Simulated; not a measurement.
# Cu3SbSe4, r2SCAN: a self-consistent calculation at fixed positions

Program: an electronic-structure code (development build), plane waves with its own PAW datasets. The cell matches entry 8104120 of the Crystallography Open Database, at 1.041 times its volume per atom.

## Input

Lengths are in Å, energies in eV and positions fractional. Keys for the starting density, mixing and convergence are left out.

```yaml
crystal:
  lattice:
    - [0.0, 5.737591, 0.0]
    - [5.737591, 0.0, 0.0]
    - [2.868795, 2.868795, -5.716407]
  atoms:
    - { symbol: Cu, position: [0.5, 0.5, 0.0] }
    - { symbol: Sb, position: [0.0, 0.0, 0.0] }
    - { symbol: Se, position: [0.61081, 0.61081, 0.26258] }
    - { symbol: Se, position: [0.38919, 0.87339, 0.73742] }
    - { symbol: Se, position: [0.12661, 0.12661, 0.26258] }
    - { symbol: Se, position: [0.87339, 0.38919, 0.73742] }
    - { symbol: Cu, position: [0.75, 0.25, 0.5] }
    - { symbol: Cu, position: [0.25, 0.75, 0.5] }
kpoints:
  mp_grid: { grid: [4, 4, 3], shift: [0.5, 0.5, 0.5] }
magnetization:
  spin_polarized: false
scf:
  occupations: { method: fermi_dirac }
  lower_state_search: "off"
hamiltonian:
  pseudopotentials: { kind: paw }
  xc: r2scan
basis:
  ecutwfc: 500
```

## Result

- Free energy: -48307.1309 eV per cell, -6038.3914 eV per atom (its zero depends on the PAW datasets)
- Energy extrapolated to zero smearing: -48307.0991 eV per cell
- Valence electrons: 136
- k-points at the start of the run: 16
- Spin: not polarised

Electrons near each atom are the smooth valence density's integral over a sphere (radii in Å: Cu 1.40, Sb 1.40, Se 1.40). The spheres may overlap, only waves up to 11 Å⁻¹ are summed, and the values aren't ionic charges.

| Atom | Electrons |
|---|---|
| Cu 1 | 18.46 |
| Sb 2 | 13.08 |
| Se 3 | 15.09 |
| Se 4 | 15.09 |
| Se 5 | 15.09 |
| Se 6 | 15.09 |
| Cu 7 | 18.52 |
| Cu 8 | 18.52 |

Long-wave Fourier components of the smooth valence density, as its integral over the cell times exp(-iG·r), in electrons:

| h k l | d, Å | Re | Im |
|---|---|---|---|
| 0 0 1 | 5.716 | -9.48 | 0.00 |
| 0 1 1 | 5.128 | -7.05 | 0.00 |
| 1 0 1 | 5.128 | -7.05 | 0.00 |
| 0 1 0 | 5.128 | -7.05 | 0.00 |
| 1 0 0 | 5.128 | -7.05 | 0.00 |
| 1 1 1 | 4.057 | -5.50 | 0.00 |
| 1 -1 0 | 4.057 | -5.50 | 0.00 |
| 1 1 2 | 3.308 | 55.0 | 45.9 |
| 1 1 0 | 3.308 | 55.0 | -45.9 |
| 1 -1 1 | 3.308 | 55.0 | -45.9 |
| 1 -1 -1 | 3.308 | 55.0 | 45.9 |
| 0 1 2 | 3.175 | -4.12 | 0.00 |
| 1 0 2 | 3.175 | -4.12 | 0.00 |
| 0 1 -1 | 3.175 | -4.12 | 0.00 |

This state isn't known to be the ground state.
